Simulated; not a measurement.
# Ge2Cd2P4Se, a composed functional: a self-consistent calculation at fixed positions

Program: an electronic-structure code (development build), plane waves with its own PAW datasets. The cell is a crystal's, with a point defect. It was generated, and needn't be a real material.

## Input

Lengths are in Å, energies in eV and positions fractional. Keys for the starting density, mixing and convergence are left out.

```yaml
crystal:
  lattice:
    - [0.01291, 5.946019, -0.049308]
    - [5.989493, 0.01291, 0.028805]
    - [2.974181, 3.025717, -5.571252]
  atoms:
    - { symbol: Ge, position: [0.497063, 0.4932, 0.013321] }
    - { symbol: Ge, position: [0.255171, 0.746599, 0.498281] }
    - { symbol: Cd, position: [0.019484, 0.002969, 0.988025] }
    - { symbol: Cd, position: [0.759353, 0.264746, 0.499854] }
    - { symbol: P, position: [0.390335, 0.406499, 0.743614] }
    - { symbol: P, position: [0.591396, 0.129392, 0.243674] }
    - { symbol: P, position: [0.865866, 0.824719, 0.764872] }
    - { symbol: P, position: [0.161568, 0.636376, 0.230784] }
    - { symbol: Se, position: [0.389175, 0.853115, 0.79026] }
kpoints:
  mp_grid: { grid: [4, 4, 3], shift: [0.0, 0.0, 0.0] }
magnetization:
  spin_polarized: false
scf:
  occupations: { method: tetrahedron }
  lower_state_search: "off"
hamiltonian:
  pseudopotentials: { kind: paw }
  xc: { exchange: r2scan, correlation: pbesol }
total_charge: -1
basis:
  ecutwfc: 500
```

## Result

- Free energy: -33688.6696 eV per cell, -3743.1855 eV per atom (its zero depends on the PAW datasets)
- Valence electrons: 105
- k-points at the start of the run: 26
- Spin: not polarised

Electrons near each atom are the smooth valence density's integral over a sphere (radii in Å: Ge 1.40, Cd 1.40, P 1.39, Se 1.40). The spheres may overlap, only waves up to 11 Å⁻¹ are summed, and the values aren't ionic charges.

| Atom | Electrons |
|---|---|
| Ge 1 | 13.36 |
| Ge 2 | 13.03 |
| Cd 3 | 18.94 |
| Cd 4 | 18.86 |
| P 5 | 4.63 |
| P 6 | 4.58 |
| P 7 | 4.60 |
| P 8 | 4.75 |
| Se 9 | 15.52 |

Long-wave Fourier components of the smooth valence density, as its integral over the cell times exp(-iG·r), in electrons:

| h k l | d, Å | Re | Im |
|---|---|---|---|
| 0 0 1 | 5.560 | 4.22 | 13.9 |
| 0 1 0 | 5.295 | 10.5 | 6.43 |
| 1 0 1 | 5.280 | 9.45 | -17.0 |
| 0 1 1 | 5.252 | -2.52 | 16.6 |
| 1 0 0 | 5.207 | -6.51 | -6.76 |
| 1 1 1 | 4.229 | 12.9 | -1.49 |
| 1 -1 0 | 4.210 | -12.7 | 0.32 |
| 1 -1 1 | 3.387 | 44.0 | -2.98 |
| 1 1 2 | 3.374 | 54.7 | -1.36 |
| 1 1 0 | 3.358 | 49.6 | -6.65 |
| 1 -1 -1 | 3.327 | 48.1 | 0.79 |
| 1 0 2 | 3.169 | 16.2 | 8.74 |
| 0 1 -1 | 3.166 | 16.6 | -1.80 |
| 0 1 2 | 3.138 | -7.49 | -5.67 |

This state isn't known to be the ground state.
